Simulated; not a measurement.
# CaSnB2O6, r2SCAN: a self-consistent calculation at fixed positions

Program: an electronic-structure code (development build), plane waves with its own PAW datasets. The cell is disordered. It was generated, and needn't be a real material.

## Input

Lengths are in Å, energies in eV and positions fractional. Keys for the starting density, mixing and convergence are left out.

```yaml
crystal:
  lattice:
    - [6.275105, -0.279743, -0.047053]
    - [-0.517473, 4.030785, 0.441168]
    - [-0.667136, 0.207017, 4.833363]
  atoms:
    - { symbol: Ca, position: [0.505268, 0.862681, 0.741213] }
    - { symbol: Sn, position: [0.204393, 0.570839, 0.225627] }
    - { symbol: B, position: [0.724454, 0.898872, 0.27741] }
    - { symbol: B, position: [0.198754, 0.283683, 0.726733] }
    - { symbol: O, position: [0.938483, 0.453798, 0.808802] }
    - { symbol: O, position: [0.840081, 0.321967, 0.447318] }
    - { symbol: O, position: [0.909992, 0.848441, 0.987885] }
    - { symbol: O, position: [0.705316, 0.359852, 0.023213] }
    - { symbol: O, position: [0.014456, 0.931731, 0.51587] }
    - { symbol: O, position: [0.546401, 0.364616, 0.318908] }
kpoints:
  mp_grid: { grid: [3, 5, 4], shift: [0.5, 0.5, 0.5] }
magnetization:
  spin_polarized: false
scf:
  occupations: { method: fermi_dirac }
  lower_state_search: "off"
hamiltonian:
  pseudopotentials: { kind: paw }
  xc: r2scan
basis:
  ecutwfc: 500
```

## Result

- Free energy: -11561.6519 eV per cell, -1156.1652 eV per atom (its zero depends on the PAW datasets)
- Energy extrapolated to zero smearing: -11561.5667 eV per cell
- Valence electrons: 66
- k-points at the start of the run: 30
- Spin: not polarised

Electrons near each atom are the smooth valence density's integral over a sphere (radii in Å: Ca 1.40, Sn 1.40, B 1.15, O 0.95). The spheres may overlap, only waves up to 11 Å⁻¹ are summed, and the values aren't ionic charges.

| Atom | Electrons |
|---|---|
| Ca 1 | 8.38 |
| Sn 2 | 12.00 |
| B 3 | 2.10 |
| B 4 | 2.21 |
| O 5 | 5.34 |
| O 6 | 5.35 |
| O 7 | 5.42 |
| O 8 | 5.37 |
| O 9 | 5.42 |
| O 10 | 5.42 |

Long-wave Fourier components of the smooth valence density, as the integral over the cell of the density times exp(-iG·r), in electrons:

| h k l | d, Å | Re | Im |
|---|---|---|---|
| 1 0 0 | 6.144 | 6.97 | 5.19 |
| 0 0 1 | 4.781 | 0.56 | -4.53 |
| 1 0 -1 | 4.015 | 4.62 | 2.44 |
| 0 1 0 | 3.985 | -9.35 | 1.43 |
| 1 -1 0 | 3.600 | -9.48 | 1.46 |
| 1 0 1 | 3.570 | -4.85 | 2.75 |
| 0 1 1 | 3.305 | -7.20 | 14.2 |
| 1 -1 -1 | 3.203 | -0.10 | -0.87 |
| 1 1 0 | 3.135 | 6.58 | 5.07 |
| 2 0 0 | 3.072 | 4.17 | -0.38 |
| 0 1 -1 | 2.864 | -0.97 | -6.43 |
| 2 0 -1 | 2.739 | 2.03 | -12.0 |
| 1 1 1 | 2.686 | 10.0 | -7.91 |
| 1 -1 1 | 2.632 | -2.20 | -2.18 |

This state isn't known to be the ground state.
